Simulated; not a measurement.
# K4In2P4Na2, PBE: a self-consistent calculation at fixed positions

Program: an electronic-structure code (development build), plane waves with its own PAW datasets. The cell is a crystal's, with a point defect. It was generated, and needn't be a real material.

## Input

Lengths are in Å, energies in eV and positions fractional. Keys for the starting density, mixing and convergence are left out.

```yaml
crystal:
  lattice:
    - [-0.02559, -0.01892, 6.682266]
    - [6.770749, 0.019132, -0.025673]
    - [3.419601, 7.779251, -3.375233]
  atoms:
    - { symbol: K, position: [0.815967, 0.410388, 0.639184] }
    - { symbol: K, position: [0.170442, 0.595148, 0.339019] }
    - { symbol: K, position: [0.662243, 0.055659, 0.355632] }
    - { symbol: K, position: [0.32737, 0.934498, 0.662905] }
    - { symbol: In, position: [0.583307, 0.616299, 0.207283] }
    - { symbol: P, position: [0.419096, 0.393867, 0.800772] }
    - { symbol: P, position: [0.886262, 0.825209, 0.78863] }
    - { symbol: P, position: [0.09122, 0.193299, 0.197407] }
    - { symbol: Na, position: [0.240753, 0.994106, 0.001878] }
    - { symbol: Na, position: [0.753794, 0.98825, 0.003801] }
    - { symbol: In, position: [0.751538, 0.502794, 0.004553] }
    - { symbol: P, position: [0.245678, 0.516778, 0.994677] }
kpoints:
  mp_grid: { grid: [3, 3, 3], shift: [0.5, 0.0, 0.5] }
magnetization:
  spin_polarized: false
scf:
  occupations: { method: methfessel_paxton, width: 0.2809 }
  lower_state_search: "off"
hamiltonian:
  pseudopotentials: { kind: paw }
  xc: pbe
basis:
  ecutwfc: 420
```

## Result

- Free energy: -23343.8913 eV per cell, -1945.3243 eV per atom (its zero depends on the PAW datasets)
- Energy extrapolated to zero smearing: -23343.8751 eV per cell
- Valence electrons: 100
- k-points at the start of the run: 14
- Spin: not polarised

Electrons near each atom are the smooth valence density's integral over a sphere (radii in Å: K 1.40, In 1.40, P 1.39, Na 1.40). The spheres may overlap, only waves up to 11 Å⁻¹ are summed, and the values aren't ionic charges.

| Atom | Electrons |
|---|---|
| K 1 | 7.84 |
| K 2 | 7.85 |
| K 3 | 7.84 |
| K 4 | 7.83 |
| In 5 | 11.57 |
| P 6 | 4.23 |
| P 7 | 4.24 |
| P 8 | 4.25 |
| Na 9 | 8.32 |
| Na 10 | 8.34 |
| In 11 | 11.52 |
| P 12 | 4.09 |

Long-wave Fourier components of the smooth valence density, as its integral over the cell times exp(-iG·r), in electrons:

| h k l | d, Å | Re | Im |
|---|---|---|---|
| 0 0 1 | 7.760 | 21.6 | -7.74 |
| 0 1 1 | 6.218 | 2.87 | 8.79 |
| 0 1 0 | 6.193 | -5.77 | 7.00 |
| 1 0 -1 | 6.150 | -3.58 | 1.52 |
| 1 0 0 | 6.125 | -6.78 | 11.4 |
| 1 -1 -1 | 4.774 | 0.85 | -0.34 |
| 1 1 0 | 4.738 | 3.07 | -13.5 |
| 0 1 2 | 4.122 | 7.02 | -1.20 |
| 1 0 -2 | 4.102 | 3.51 | 4.21 |
| 0 1 -1 | 4.100 | -4.00 | -3.09 |
| 1 -1 -2 | 4.081 | 3.67 | -4.64 |
| 1 0 1 | 4.080 | 2.35 | 11.0 |
| 1 -1 0 | 4.052 | -2.45 | -5.11 |
| 1 1 -1 | 4.044 | -1.78 | -7.17 |

This state isn't known to be the ground state.
